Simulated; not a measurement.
# CuF3, PBEsol: a self-consistent calculation at fixed positions

Program: an electronic-structure code (development build), plane waves with its own PAW datasets. The system is an isolated atom, molecule or cluster in a periodic box.

## Input

Lengths are in Å, energies in eV and positions fractional. Keys for the starting density, mixing and convergence are left out.

```yaml
crystal:
  lattice:
    - [14.534962, 0.0, 0.0]
    - [0.0, 14.534962, 0.0]
    - [0.0, 0.0, 14.534962]
  atoms:
    - { symbol: Cu, position: [0.5, 0.5, 0.5] }
    - { symbol: F, position: [0.622285839, 0.5, 0.5] }
    - { symbol: F, position: [0.43885708, 0.605902643, 0.5] }
    - { symbol: F, position: [0.43885708, 0.394097357, 0.5] }
kpoints:
  mp_grid: { grid: [1, 1, 1], shift: [0.0, 0.0, 0.0] }
magnetization:
  spin_polarized: false
scf:
  occupations: { method: methfessel_paxton, width: 0.1531 }
  lower_state_search: "off"
hamiltonian:
  pseudopotentials: { kind: paw }
  xc: pbesol
basis:
  ecutwfc: 420
```

## Result

- Free energy: -8984.5974 eV per cell, -2246.1493 eV per atom (its zero depends on the PAW datasets)
- Energy extrapolated to zero smearing: -8984.5759 eV per cell
- Valence electrons: 40
- k-points at the start of the run: 1
- Spin: not polarised

Electrons near each atom are the smooth valence density's integral over a sphere (radii in Å: Cu 1.40, F 0.96). The spheres may overlap, only waves up to 11 Å⁻¹ are summed, and the values aren't ionic charges.

| Atom | Electrons |
|---|---|
| Cu 1 | 19.37 |
| F 2 | 6.57 |
| F 3 | 6.57 |
| F 4 | 6.57 |

Long-wave Fourier components of the smooth valence density, as its integral over the cell times exp(-iG·r), in electrons:

| h k l | d, Å | Re | Im |
|---|---|---|---|
| 0 0 1 | 14.535 | -39.5 | 0.00 |
| 0 1 0 | 14.535 | -36.4 | 0.00 |
| 1 0 0 | 14.535 | -36.4 | -0.39 |
| 0 1 1 | 10.278 | 36.0 | 0.00 |
| 0 1 -1 | 10.278 | 36.0 | 0.00 |
| 1 0 1 | 10.278 | 36.0 | 0.38 |
| 1 0 -1 | 10.278 | 36.0 | 0.38 |
| 1 1 0 | 10.278 | 33.2 | -0.74 |
| 1 -1 0 | 10.278 | 33.2 | -0.74 |
| 1 1 1 | 8.392 | -32.8 | 0.73 |
| 1 1 -1 | 8.392 | -32.8 | 0.73 |
| 1 -1 1 | 8.392 | -32.8 | 0.73 |
| 1 -1 -1 | 8.392 | -32.8 | 0.73 |
| 0 0 2 | 7.268 | 38.0 | 0.00 |

This state isn't known to be the ground state.
